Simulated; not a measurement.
# GePtEr, PBE: a self-consistent calculation at fixed positions

Program: an electronic-structure code (development build), plane waves with its own PAW datasets. The cell is a known structure type with other elements put in, then strained and with its atoms displaced. It was generated, and needn't be a real material.

## Input

Lengths are in Å, energies in eV and positions fractional. Keys for the starting density, mixing and convergence are left out.

```yaml
crystal:
  lattice:
    - [0.044371, 3.30534, 3.340033]
    - [3.350817, 0.02213, 3.362273]
    - [3.325236, 3.302, 0.047711]
  atoms:
    - { symbol: Ge, position: [0.017509, 0.019494, 0.006223] }
    - { symbol: Pt, position: [0.546687, 0.502033, 0.475761] }
    - { symbol: Er, position: [0.244759, 0.25111, 0.242128] }
kpoints:
  mp_grid: { grid: [5, 5, 5], shift: [0.5, 0.0, 0.5] }
magnetization:
  spin_polarized: false
scf:
  occupations: { method: fermi_dirac }
  lower_state_search: "off"
hamiltonian:
  pseudopotentials: { kind: paw }
  xc: pbe
basis:
  ecutwfc: 420
```

## Result

- Free energy: -28904.4958 eV per cell, -9634.8319 eV per atom (its zero depends on the PAW datasets)
- Energy extrapolated to zero smearing: -28904.2233 eV per cell
- Valence electrons: 54
- k-points at the start of the run: 63
- Spin: not polarised

Electrons near each atom are the smooth valence density's integral over a sphere (radii in Å: Ge 1.40, Pt 1.40, Er 1.40). The spheres may overlap, only waves up to 11 Å⁻¹ are summed, and the values aren't ionic charges.

| Atom | Electrons |
|---|---|
| Ge 1 | 12.74 |
| Pt 2 | 16.85 |
| Er 3 | 20.16 |

Long-wave Fourier components of the smooth valence density, as its integral over the cell times exp(-iG·r), in electrons:

| h k l | d, Å | Re | Im |
|---|---|---|---|
| 1 1 1 | 3.868 | -3.79 | 15.7 |
| 0 1 0 | 3.833 | -2.42 | -17.8 |
| 1 0 0 | 3.800 | -1.16 | -13.9 |
| 0 0 1 | 3.795 | -1.24 | -18.9 |
| 1 1 0 | 3.327 | 5.72 | -6.37 |
| 0 1 1 | 3.315 | 6.30 | -0.64 |
| 1 0 1 | 3.292 | 6.31 | -4.46 |
| 1 2 1 | 2.373 | 28.0 | -3.72 |
| 2 1 1 | 2.349 | 27.0 | -5.31 |
| 1 1 2 | 2.343 | 27.9 | -1.02 |
| 0 1 -1 | 2.331 | 28.1 | -2.70 |
| 1 -1 0 | 2.330 | 27.9 | -1.68 |
| 1 0 -1 | 2.324 | 27.4 | -4.27 |
| 2 2 1 | 2.021 | 1.66 | -10.9 |

This state isn't known to be the ground state.
